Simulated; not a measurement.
# V4N4, a composed functional: a self-consistent calculation at fixed positions

Program: an electronic-structure code (development build), plane waves with its own PAW datasets. The cell is strained, with displaced atoms. It was generated, and needn't be a real material.

## Input

Lengths are in Å, energies in eV and positions fractional. Keys for the starting density, mixing and convergence are left out.

```yaml
crystal:
  lattice:
    - [-2.029377, 2.114789, 4.111373]
    - [2.134772, -1.949694, 4.081523]
    - [2.070445, 2.020613, 0.067623]
  atoms:
    - { symbol: V, position: [0.99425, 0.038796, 0.997755] }
    - { symbol: V, position: [0.023499, 0.487287, 0.503189] }
    - { symbol: V, position: [0.486035, 0.977241, 0.461072] }
    - { symbol: V, position: [0.493963, 0.519443, 0.010393] }
    - { symbol: "N", position: [0.251035, 0.250951, 0.995439] }
    - { symbol: "N", position: [0.230599, 0.743788, 0.533702] }
    - { symbol: "N", position: [0.766584, 0.254243, 0.528476] }
    - { symbol: "N", position: [0.775312, 0.735303, 0.995123] }
kpoints:
  mp_grid: { grid: [4, 4, 6], shift: [0.5, 0.5, 0.0] }
magnetization:
  spin_polarized: false
scf:
  occupations: { method: fermi_dirac, width: 0.0765 }
  lower_state_search: "off"
hamiltonian:
  pseudopotentials: { kind: paw }
  xc: { exchange: { slater: 0.49, b88: 0.51 }, correlation: pbe }
basis:
  ecutwfc: 420
```

## Result

- Free energy: -13027.2107 eV per cell, -1628.4013 eV per atom (its zero depends on the PAW datasets)
- Energy extrapolated to zero smearing: -13027.1535 eV per cell
- Valence electrons: 72
- k-points at the start of the run: 48
- Spin: not polarised

Electrons near each atom are the smooth valence density's integral over a sphere (radii in Å: V 1.40, N 1.02). The spheres may overlap, only waves up to 11 Å⁻¹ are summed, and the values aren't ionic charges.

| Atom | Electrons |
|---|---|
| V 1 | 13.45 |
| V 2 | 13.58 |
| V 3 | 12.99 |
| V 4 | 13.10 |
| N 5 | 5.15 |
| N 6 | 5.12 |
| N 7 | 5.08 |
| N 8 | 5.01 |

Long-wave Fourier components of the smooth valence density, as its integral over the cell times exp(-iG·r), in electrons:

| h k l | d, Å | Re | Im |
|---|---|---|---|
| 1 0 0 | 4.767 | 1.54 | -2.56 |
| 0 1 0 | 4.717 | -1.01 | -0.60 |
| 1 1 0 | 4.093 | -0.04 | -4.11 |
| 1 -1 0 | 2.909 | -0.29 | 5.07 |
| 0 0 1 | 2.890 | 0.36 | -0.73 |
| 0 1 1 | 2.517 | 0.30 | -2.66 |
| 2 1 0 | 2.481 | 0.58 | 3.02 |
| 1 0 1 | 2.479 | -0.45 | 4.21 |
| 1 0 -1 | 2.463 | -0.27 | -0.99 |
| 1 2 0 | 2.460 | -0.94 | -4.21 |
| 1 1 1 | 2.415 | 16.0 | 1.26 |
| 0 1 -1 | 2.414 | -0.23 | 0.07 |
| 2 0 0 | 2.383 | 16.6 | 1.04 |
| 0 2 0 | 2.358 | 15.2 | -2.40 |

This state isn't known to be the ground state.
